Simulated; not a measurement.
# In4P4, r2SCAN: a self-consistent calculation at fixed positions

Program: an electronic-structure code (development build), plane waves with its own PAW datasets. The cell is a known structure type with other elements put in, at an estimated volume, with no exact symmetry. It was generated, and needn't be a real material.

## Input

Lengths are in Å, energies in eV and positions fractional. Keys for the starting density, mixing and convergence are left out.

```yaml
crystal:
  lattice:
    - [-2.97443384, 3.01089415, 5.96509312]
    - [3.0106111, -2.98902487, 5.9722466]
    - [2.97988087, 2.98731842, 0.01451189]
  atoms:
    - { symbol: In, position: [0.055306, 0.997437, 0.962212] }
    - { symbol: In, position: [0.998946, 0.514296, 0.551517] }
    - { symbol: In, position: [0.483781, 0.010635, 0.471912] }
    - { symbol: In, position: [0.528841, 0.497041, 0.987175] }
    - { symbol: P, position: [0.15077, 0.097235, 0.508853] }
    - { symbol: P, position: [0.089311, 0.619991, 0.028196] }
    - { symbol: P, position: [0.626169, 0.114557, 0.982844] }
    - { symbol: P, position: [0.627741, 0.626804, 0.517285] }
kpoints:
  mp_grid: { grid: [3, 3, 4], shift: [0.5, 0.0, 0.5] }
magnetization:
  spin_polarized: false
scf:
  occupations: { method: fermi_dirac }
  lower_state_search: "off"
hamiltonian:
  pseudopotentials: { kind: paw }
  xc: r2scan
basis:
  ecutwfc: 500
```

## Result

- Free energy: -25484.8001 eV per cell, -3185.6000 eV per atom (its zero depends on the PAW datasets)
- Energy extrapolated to zero smearing: -25484.8001 eV per cell
- Valence electrons: 72
- k-points at the start of the run: 18
- Spin: not polarised

Electrons near each atom are the smooth valence density's integral over a sphere (radii in Å: In 1.40, P 1.39). The spheres may overlap, only waves up to 11 Å⁻¹ are summed, and the values aren't ionic charges.

| Atom | Electrons |
|---|---|
| In 1 | 11.55 |
| In 2 | 11.57 |
| In 3 | 11.62 |
| In 4 | 11.45 |
| P 5 | 4.83 |
| P 6 | 4.57 |
| P 7 | 4.41 |
| P 8 | 4.58 |

Long-wave Fourier components of the smooth valence density, as its integral over the cell times exp(-iG·r), in electrons:

| h k l | d, Å | Re | Im |
|---|---|---|---|
| 0 1 0 | 6.916 | 0.60 | 0.94 |
| 1 0 0 | 6.905 | -0.36 | -2.50 |
| 1 1 0 | 5.969 | -1.99 | -4.81 |
| 1 -1 0 | 4.237 | -0.71 | -9.18 |
| 0 0 1 | 4.219 | 0.28 | 4.64 |
| 1 0 1 | 3.610 | 0.23 | 5.01 |
| 0 1 1 | 3.605 | -0.86 | -2.92 |
| 1 2 0 | 3.604 | 0.30 | -3.25 |
| 2 1 0 | 3.599 | -2.57 | 0.06 |
| 0 1 -1 | 3.599 | -0.84 | 1.99 |
| 1 0 -1 | 3.591 | 0.41 | -4.59 |
| 0 2 0 | 3.458 | 34.6 | -11.4 |
| 1 1 1 | 3.457 | 32.5 | 6.52 |
| 2 0 0 | 3.452 | 31.0 | -15.6 |

This state isn't known to be the ground state.
